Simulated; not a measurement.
# Zn4O8Pd2, r2SCAN: a self-consistent calculation at fixed positions

Program: an electronic-structure code (development build), plane waves with its own PAW datasets. The cell is a crystal's, with a point defect. It was generated, and needn't be a real material.

## Input

Lengths are in Å, energies in eV and positions fractional. Keys for the starting density, mixing and convergence are left out.

```yaml
crystal:
  lattice:
    - [-0.006397, 4.162588, 4.226761]
    - [4.279036, -0.046519, 4.266882]
    - [4.257996, 4.18167, -0.025478]
  atoms:
    - { symbol: Zn, position: [0.513792, 0.482579, 0.506082] }
    - { symbol: Zn, position: [0.003225, 0.497283, 0.502338] }
    - { symbol: Zn, position: [0.500634, 0.514871, 0.980463] }
    - { symbol: O, position: [0.512018, 0.013901, 0.514547] }
    - { symbol: Pd, position: [0.884291, 0.882809, 0.886823] }
    - { symbol: Pd, position: [0.14014, 0.138906, 0.125758] }
    - { symbol: O, position: [0.23079, 0.25771, 0.285625] }
    - { symbol: O, position: [0.223319, 0.752308, 0.767387] }
    - { symbol: O, position: [0.241946, 0.220303, 0.753393] }
    - { symbol: O, position: [0.749033, 0.25686, 0.73073] }
    - { symbol: O, position: [0.741058, 0.272127, 0.232681] }
    - { symbol: Zn, position: [0.709763, 0.768557, 0.75859] }
    - { symbol: O, position: [0.25115, 0.74003, 0.25592] }
    - { symbol: O, position: [0.74441, 0.740163, 0.248628] }
kpoints:
  mp_grid: { grid: [4, 4, 4], shift: [0.5, 0.0, 0.5] }
magnetization:
  spin_polarized: false
scf:
  occupations: { method: fermi_dirac }
  lower_state_search: "off"
hamiltonian:
  pseudopotentials: { kind: paw }
  xc: r2scan
total_charge: -2
basis:
  ecutwfc: 500
```

## Result

- Free energy: -31780.4387 eV per cell, -2270.0313 eV per atom (its zero depends on the PAW datasets)
- Energy extrapolated to zero smearing: -31780.3260 eV per cell
- Valence electrons: 134
- k-points at the start of the run: 32
- Spin: not polarised

Electrons near each atom are the smooth valence density's integral over a sphere (radii in Å: Zn 1.40, O 0.95, Pd 1.40). The spheres may overlap, only waves up to 11 Å⁻¹ are summed, and the values aren't ionic charges.

| Atom | Electrons |
|---|---|
| Zn 1 | 11.69 |
| Zn 2 | 11.89 |
| Zn 3 | 11.94 |
| O 4 | 5.49 |
| Pd 5 | 19.13 |
| Pd 6 | 18.25 |
| O 7 | 5.76 |
| O 8 | 5.89 |
| O 9 | 5.68 |
| O 10 | 5.82 |
| O 11 | 5.67 |
| Zn 12 | 12.79 |
| O 13 | 5.72 |
| O 14 | 5.76 |

Long-wave Fourier components of the smooth valence density, as its integral over the cell times exp(-iG·r), in electrons:

| h k l | d, Å | Re | Im |
|---|---|---|---|
| 0 1 0 | 4.940 | -4.18 | 2.77 |
| 0 0 1 | 4.907 | 6.01 | 6.26 |
| 1 0 0 | 4.878 | 3.83 | 4.27 |
| 1 1 1 | 4.867 | -3.60 | -2.08 |
| 0 1 1 | 4.272 | 0.65 | 6.83 |
| 1 1 0 | 4.259 | -0.91 | -2.81 |
| 1 0 1 | 4.195 | -8.63 | -3.15 |
| 1 2 1 | 3.021 | -22.2 | 3.07 |
| 0 1 -1 | 3.012 | 31.0 | 1.45 |
| 1 0 -1 | 3.011 | 22.7 | 2.18 |
| 1 -1 0 | 3.003 | 30.2 | 0.59 |
| 1 1 2 | 2.983 | -14.5 | 6.36 |
| 2 1 1 | 2.966 | -14.2 | 7.59 |
| 0 2 1 | 2.582 | -25.8 | -2.02 |

This state isn't known to be the ground state.
